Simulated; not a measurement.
# Rb2Cl6Mn, BLYP: a self-consistent calculation at fixed positions

Program: an electronic-structure code (development build), plane waves with its own PAW datasets. The cell matches entry 1526814 of the Crystallography Open Database, at 1.022 times its volume per atom.

## Input

Lengths are in Å, energies in eV and positions fractional. Keys for the starting density, mixing and convergence are left out.

```yaml
crystal:
  lattice:
    - [0.0, 4.95419227, 4.95419227]
    - [4.95419227, 0.0, 4.95419227]
    - [4.95419227, 4.95419227, 0.0]
  atoms:
    - { symbol: Rb, position: [0.25, 0.25, 0.25] }
    - { symbol: Rb, position: [0.75, 0.75, 0.75] }
    - { symbol: Cl, position: [0.768, 0.232, 0.232] }
    - { symbol: Cl, position: [0.232, 0.768, 0.232] }
    - { symbol: Cl, position: [0.232, 0.768, 0.768] }
    - { symbol: Cl, position: [0.768, 0.232, 0.768] }
    - { symbol: Cl, position: [0.232, 0.232, 0.768] }
    - { symbol: Cl, position: [0.768, 0.768, 0.232] }
    - { symbol: Mn, position: [0.0, 0.0, 0.0] }
kpoints:
  mp_grid: { grid: [3, 3, 3], shift: [0.0, 0.0, 0.0] }
magnetization:
  spin_polarized: false
scf:
  occupations: { method: fermi_dirac }
  lower_state_search: "off"
hamiltonian:
  pseudopotentials: { kind: paw }
  xc: blyp
basis:
  ecutwfc: 420
```

## Result

- Free energy: -16984.6395 eV per cell, -1887.1822 eV per atom (its zero depends on the PAW datasets)
- Energy extrapolated to zero smearing: -16984.4505 eV per cell
- Valence electrons: 75
- k-points at the start of the run: 4
- Spin: not polarised

Electrons near each atom are the smooth valence density's integral over a sphere (radii in Å: Rb 1.40, Cl 1.28, Mn 1.40). The spheres may overlap, only waves up to 11 Å⁻¹ are summed, and the values aren't ionic charges.

| Atom | Electrons |
|---|---|
| Rb 1 | 7.44 |
| Rb 2 | 7.44 |
| Cl 3 | 6.20 |
| Cl 4 | 6.20 |
| Cl 5 | 6.20 |
| Cl 6 | 6.20 |
| Cl 7 | 6.20 |
| Cl 8 | 6.20 |
| Mn 9 | 14.69 |

Long-wave Fourier components of the smooth valence density, as its integral over the cell times exp(-iG·r), in electrons:

| h k l | d, Å | Re | Im |
|---|---|---|---|
| 0 0 1 | 5.721 | 17.1 | 0.00 |
| 0 1 0 | 5.721 | 17.1 | 0.00 |
| 1 0 0 | 5.721 | 17.1 | 0.00 |
| 1 1 1 | 5.721 | 17.1 | 0.00 |
| 0 1 1 | 4.954 | 11.0 | 0.00 |
| 1 0 1 | 4.954 | 11.0 | 0.00 |
| 1 1 0 | 4.954 | 11.0 | 0.00 |
| 0 1 -1 | 3.503 | 12.9 | 0.00 |
| 1 0 -1 | 3.503 | 12.9 | 0.00 |
| 1 1 2 | 3.503 | 12.9 | 0.00 |
| 1 -1 0 | 3.503 | 12.9 | 0.00 |
| 1 2 1 | 3.503 | 12.9 | 0.00 |
| 2 1 1 | 3.503 | 12.9 | 0.00 |
| 0 1 2 | 2.987 | 9.46 | 0.00 |

This state isn't known to be the ground state.
